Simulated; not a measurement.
# Co4Sn4P4, a composed functional: a self-consistent calculation at fixed positions

Program: an electronic-structure code (development build), plane waves with its own PAW datasets. The cell is a known structure type with other elements put in, at an estimated volume. It was generated, and needn't be a real material.

## Input

Lengths are in Å, energies in eV and positions fractional. Keys for the starting density, mixing and convergence are left out.

```yaml
crystal:
  lattice:
    - [6.793353, 0.0, 0.0]
    - [0.0, 4.315621, 0.0]
    - [0.0, 0.0, 7.095238]
  atoms:
    - { symbol: Co, position: [0.161, 0.25, 0.561] }
    - { symbol: Co, position: [0.339, 0.75, 0.061] }
    - { symbol: Co, position: [0.661, 0.25, 0.939] }
    - { symbol: Co, position: [0.839, 0.75, 0.439] }
    - { symbol: Sn, position: [0.83, 0.25, 0.574] }
    - { symbol: Sn, position: [0.67, 0.75, 0.074] }
    - { symbol: Sn, position: [0.33, 0.25, 0.926] }
    - { symbol: Sn, position: [0.17, 0.75, 0.426] }
    - { symbol: P, position: [0.026, 0.25, 0.206] }
    - { symbol: P, position: [0.474, 0.75, 0.706] }
    - { symbol: P, position: [0.526, 0.25, 0.294] }
    - { symbol: P, position: [0.974, 0.75, 0.794] }
kpoints:
  mp_grid: { grid: [3, 4, 3], shift: [0.0, 0.0, 0.0] }
magnetization:
  spin_polarized: false
scf:
  occupations: { method: gaussian, width: 0.2287 }
  lower_state_search: "off"
hamiltonian:
  pseudopotentials: { kind: paw }
  xc: { exchange: r2scan, correlation: pbesol }
basis:
  ecutwfc: 500
```

## Result

- Free energy: -47767.9593 eV per cell, -3980.6633 eV per atom (its zero depends on the PAW datasets)
- Energy extrapolated to zero smearing: -47767.8506 eV per cell
- Valence electrons: 144
- k-points at the start of the run: 12
- Spin: not polarised

Electrons near each atom are the smooth valence density's integral over a sphere (radii in Å: Co 1.39, Sn 1.40, P 1.39). The spheres may overlap, only waves up to 11 Å⁻¹ are summed, and the values aren't ionic charges.

| Atom | Electrons |
|---|---|
| Co 1 | 17.02 |
| Co 2 | 17.02 |
| Co 3 | 17.02 |
| Co 4 | 17.02 |
| Sn 5 | 12.59 |
| Sn 6 | 12.59 |
| Sn 7 | 12.59 |
| Sn 8 | 12.59 |
| P 9 | 4.21 |
| P 10 | 4.21 |
| P 11 | 4.21 |
| P 12 | 4.21 |

Long-wave Fourier components of the smooth valence density, as its integral over the cell times exp(-iG·r), in electrons:

| h k l | d, Å | Re | Im |
|---|---|---|---|
| 1 0 1 | 4.907 | -45.1 | 0.00 |
| 1 0 -1 | 4.907 | -45.1 | 0.00 |
| 0 1 1 | 3.687 | 28.1 | 0.00 |
| 0 1 -1 | 3.687 | -28.1 | 0.00 |
| 0 0 2 | 3.548 | 53.6 | 0.00 |
| 2 0 0 | 3.397 | -34.1 | 0.00 |
| 1 1 1 | 3.241 | 13.9 | 0.00 |
| 1 1 -1 | 3.241 | 13.9 | 0.00 |
| 1 -1 1 | 3.241 | -13.9 | 0.00 |
| 1 -1 -1 | 3.241 | -13.9 | 0.00 |
| 1 0 2 | 3.145 | -7.26 | 0.00 |
| 1 0 -2 | 3.145 | 7.26 | 0.00 |
| 2 0 1 | 3.064 | 2.47 | 0.00 |
| 2 0 -1 | 3.064 | -2.47 | 0.00 |

This state isn't known to be the ground state.
